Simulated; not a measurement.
# Si2K2O2, r2SCANh: a self-consistent calculation at fixed positions

Program: an electronic-structure code (development build), plane waves with its own PAW datasets. The cell is a known structure type with other elements put in, then strained and with its atoms displaced. It was generated, and needn't be a real material.

## Input

Lengths are in Å, energies in eV and positions fractional. Keys for the starting density, mixing and convergence are left out.

```yaml
crystal:
  lattice:
    - [-0.072369, 3.377742, 0.121761]
    - [6.118851, -1.817481, -0.037369]
    - [1.665548, -0.238352, -5.515925]
  atoms:
    - { symbol: Si, position: [0.428656, 0.713308, 0.908309] }
    - { symbol: Si, position: [0.648828, 0.263479, 0.136577] }
    - { symbol: K, position: [0.062971, 0.177371, 0.704657] }
    - { symbol: K, position: [0.880889, 0.757375, 0.272642] }
    - { symbol: O, position: [0.762433, 0.489304, 0.842858] }
    - { symbol: O, position: [0.194262, 0.495154, 0.271954] }
kpoints:
  mp_grid: { grid: [4, 2, 2], shift: [0, 0, 0] }
magnetization:
  spin_polarized: false
scf:
  occupations: { method: fermi_dirac }
hamiltonian:
  pseudopotentials: { kind: paw }
  xc: r2scanh
basis:
  ecutwfc: 500
```

## Result

The hybrid ran on the mesh above. Its free energy and density were then corrected to a 6×3×3 mesh, by adding the change that an r2SCAN run showed between the two meshes.

- Free energy: -5496.2673 eV per cell, -916.0445 eV per atom (its zero depends on the PAW datasets)
- Valence electrons: 38
- k-points at the start of the run: 12
- Spin: not polarised

Electrons near each atom are the smooth valence density's integral over a sphere (radii in Å: Si 1.40, K 1.40, O 0.95). The spheres may overlap, only waves up to 11 Å⁻¹ are summed, and the values aren't ionic charges.

| Atom | Electrons |
|---|---|
| Si 1 | 2.96 |
| Si 2 | 3.25 |
| K 3 | 7.92 |
| K 4 | 8.13 |
| O 5 | 5.63 |
| O 6 | 5.60 |

Long-wave Fourier components of the smooth valence density, as its integral over the cell times exp(-iG·r), in electrons:

| h k l | d, Å | Re | Im |
|---|---|---|---|
| 0 1 0 | 5.829 | -8.36 | 0.16 |
| 0 0 1 | 5.511 | 3.18 | -1.78 |
| 0 1 1 | 4.730 | 6.30 | 4.26 |
| 0 1 -1 | 3.535 | -11.6 | -2.10 |
| 1 -1 0 | 3.253 | 4.61 | 0.01 |
| 1 0 0 | 3.219 | 9.09 | 2.24 |
| 1 -1 -1 | 3.006 | -2.74 | -4.41 |
| 0 2 1 | 2.945 | 5.99 | 2.59 |
| 0 2 0 | 2.914 | -0.87 | -2.80 |
| 0 1 2 | 2.819 | -1.04 | -6.56 |
| 1 0 1 | 2.790 | -4.69 | 2.70 |
| 1 0 -1 | 2.769 | -0.47 | 3.57 |
| 0 0 2 | 2.756 | -14.1 | 3.86 |
| 1 -1 1 | 2.635 | -1.23 | -1.77 |

This state isn't known to be the ground state.
